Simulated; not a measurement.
# Tb3Ti, a composed functional: a self-consistent calculation at fixed positions

Program: an electronic-structure code (development build), plane waves with its own PAW datasets. The cell is a known structure type with other elements put in, at an estimated volume. It was generated, and needn't be a real material.

## Input

Lengths are in Å, energies in eV and positions fractional. Keys for the starting density, mixing and convergence are left out.

```yaml
crystal:
  lattice:
    - [0.0, 3.82391615, 3.82391615]
    - [3.82391615, 0.0, 3.82391615]
    - [3.82391615, 3.82391615, 0.0]
  atoms:
    - { symbol: Tb, position: [0.25, 0.25, 0.25] }
    - { symbol: Tb, position: [0.75, 0.75, 0.75] }
    - { symbol: Tb, position: [0.5, 0.5, 0.5] }
    - { symbol: Ti, position: [0.0, 0.0, 0.0] }
kpoints:
  mp_grid: { grid: [4, 4, 4], shift: [0.0, 0.0, 0.0] }
magnetization:
  spin_polarized: false
scf:
  occupations: { method: fermi_dirac }
  lower_state_search: "off"
hamiltonian:
  pseudopotentials: { kind: paw }
  xc: { exchange: { pbe: 0.69, b88: 0.31 }, correlation: lda }
basis:
  ecutwfc: 420
```

## Result

- Free energy: -32593.5670 eV per cell, -8148.3917 eV per atom (its zero depends on the PAW datasets)
- Energy extrapolated to zero smearing: -32592.6708 eV per cell
- Valence electrons: 69
- k-points at the start of the run: 8
- Spin: not polarised

Electrons near each atom are the smooth valence density's integral over a sphere (radii in Å: Tb 1.40, Ti 1.40). The spheres may overlap, only waves up to 11 Å⁻¹ are summed, and the values aren't ionic charges.

| Atom | Electrons |
|---|---|
| Tb 1 | 16.97 |
| Tb 2 | 16.97 |
| Tb 3 | 17.02 |
| Ti 4 | 10.64 |

Long-wave Fourier components of the smooth valence density, as its integral over the cell times exp(-iG·r), in electrons:

| h k l | d, Å | Re | Im |
|---|---|---|---|
| 0 1 0 | 4.415 | -5.39 | 0.00 |
| 1 0 0 | 4.415 | -5.39 | 0.00 |
| 1 1 1 | 4.415 | -5.39 | 0.00 |
| 0 0 1 | 4.415 | -5.39 | 0.00 |
| 0 1 1 | 3.824 | -5.04 | 0.00 |
| 1 0 1 | 3.824 | -5.04 | 0.00 |
| 1 1 0 | 3.824 | -5.04 | 0.00 |
| 1 1 2 | 2.704 | 38.8 | 0.00 |
| 1 2 1 | 2.704 | 38.8 | 0.00 |
| 1 -1 0 | 2.704 | 38.8 | 0.00 |
| 2 1 1 | 2.704 | 38.8 | 0.00 |
| 0 1 -1 | 2.704 | 38.8 | 0.00 |
| 1 0 -1 | 2.704 | 38.8 | 0.00 |
| 2 2 1 | 2.306 | -3.53 | 0.00 |

A later search on this cell and these settings reached a state 19 meV per atom lower, so the state above isn't the ground state.
